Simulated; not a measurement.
# C2H5, r2SCAN: a self-consistent calculation at fixed positions

Program: an electronic-structure code (development build), plane waves with its own PAW datasets. The system is an isolated atom, molecule or cluster in a periodic box.

## Input

Lengths are in Å, energies in eV and positions fractional. Keys for the starting density, mixing and convergence are left out.

```yaml
crystal:
  lattice:
    - [12.046065, 0.0, 0.0]
    - [0.0, 12.347251, 0.0]
    - [0.0, 0.0, 11.624548]
  atoms:
    - { symbol: C, position: [0.493532014, 0.556967763, 0.569234862], spin: 1.0 }
    - { symbol: C, position: [0.511803485, 0.441708106, 0.526377604], spin: 0.0 }
    - { symbol: H, position: [0.546727221, 0.613458318, 0.52728722], spin: 0.0 }
    - { symbol: H, position: [0.402648675, 0.576015766, 0.550511525], spin: 0.0 }
    - { symbol: H, position: [0.597351325, 0.421160711, 0.543754222], spin: 0.0 }
    - { symbol: H, position: [0.496660439, 0.442179188, 0.430765138], spin: 0.0 }
    - { symbol: H, position: [0.462701836, 0.386541682, 0.565265602], spin: 0.0 }
kpoints:
  mp_grid: { grid: [1, 1, 1], shift: [0.0, 0.0, 0.0] }
magnetization:
  spin_polarized: true
scf:
  occupations: { method: fermi_dirac }
hamiltonian:
  pseudopotentials: { kind: paw }
  xc: r2scan
basis:
  ecutwfc: 500
```

## Result

- Free energy: -582.0227 eV per cell, -83.1461 eV per atom (its zero depends on the PAW datasets)
- Energy extrapolated to zero smearing: -582.0227 eV per cell
- Valence electrons: 13
- k-points at the start of the run: 1
- Spin: collinear
- Total spin moment of the cell: about 1.0 μB

Electrons near each atom are the smooth valence density's integral over a sphere (radii in Å: C 1.06, H 0.66). The spheres may overlap, only waves up to 11 Å⁻¹ are summed, and the values aren't ionic charges. The spin moments are the program's own, from other spheres that don't overlap.

| Atom | Electrons | Spin moment, μB |
|---|---|---|
| C 1 | 4.20 | 0.17 |
| C 2 | 4.70 | 0.00 |
| H 3 | 0.91 | 0.00 |
| H 4 | 0.82 | 0.00 |
| H 5 | 0.90 | 0.00 |
| H 6 | 0.83 | 0.03 |
| H 7 | 0.99 | 0.00 |

Long-wave Fourier components of the smooth valence density, as its integral over the cell times exp(-iG·r), in electrons:

| h k l | d, Å | Re | Im |
|---|---|---|---|
| 0 1 0 | 12.347 | -11.4 | -0.36 |
| 1 0 0 | 12.046 | -12.2 | 0.17 |
| 0 0 1 | 11.624 | -11.9 | 3.03 |
| 1 1 0 | 8.622 | 11.0 | 0.22 |
| 1 -1 0 | 8.622 | 10.3 | -0.50 |
| 0 1 1 | 8.464 | 9.97 | -2.21 |
| 0 1 -1 | 8.464 | 10.7 | 3.04 |
| 1 0 1 | 8.365 | 11.2 | -3.01 |
| 1 0 -1 | 8.365 | 11.0 | 2.62 |
| 1 1 1 | 6.925 | -9.73 | 2.29 |
| 1 1 -1 | 6.925 | -10.3 | -2.79 |
| 1 -1 1 | 6.925 | -9.82 | 2.91 |
| 1 -1 -1 | 6.925 | -8.96 | -1.77 |
| 0 2 0 | 6.174 | 7.22 | 0.64 |

This state isn't known to be the ground state.
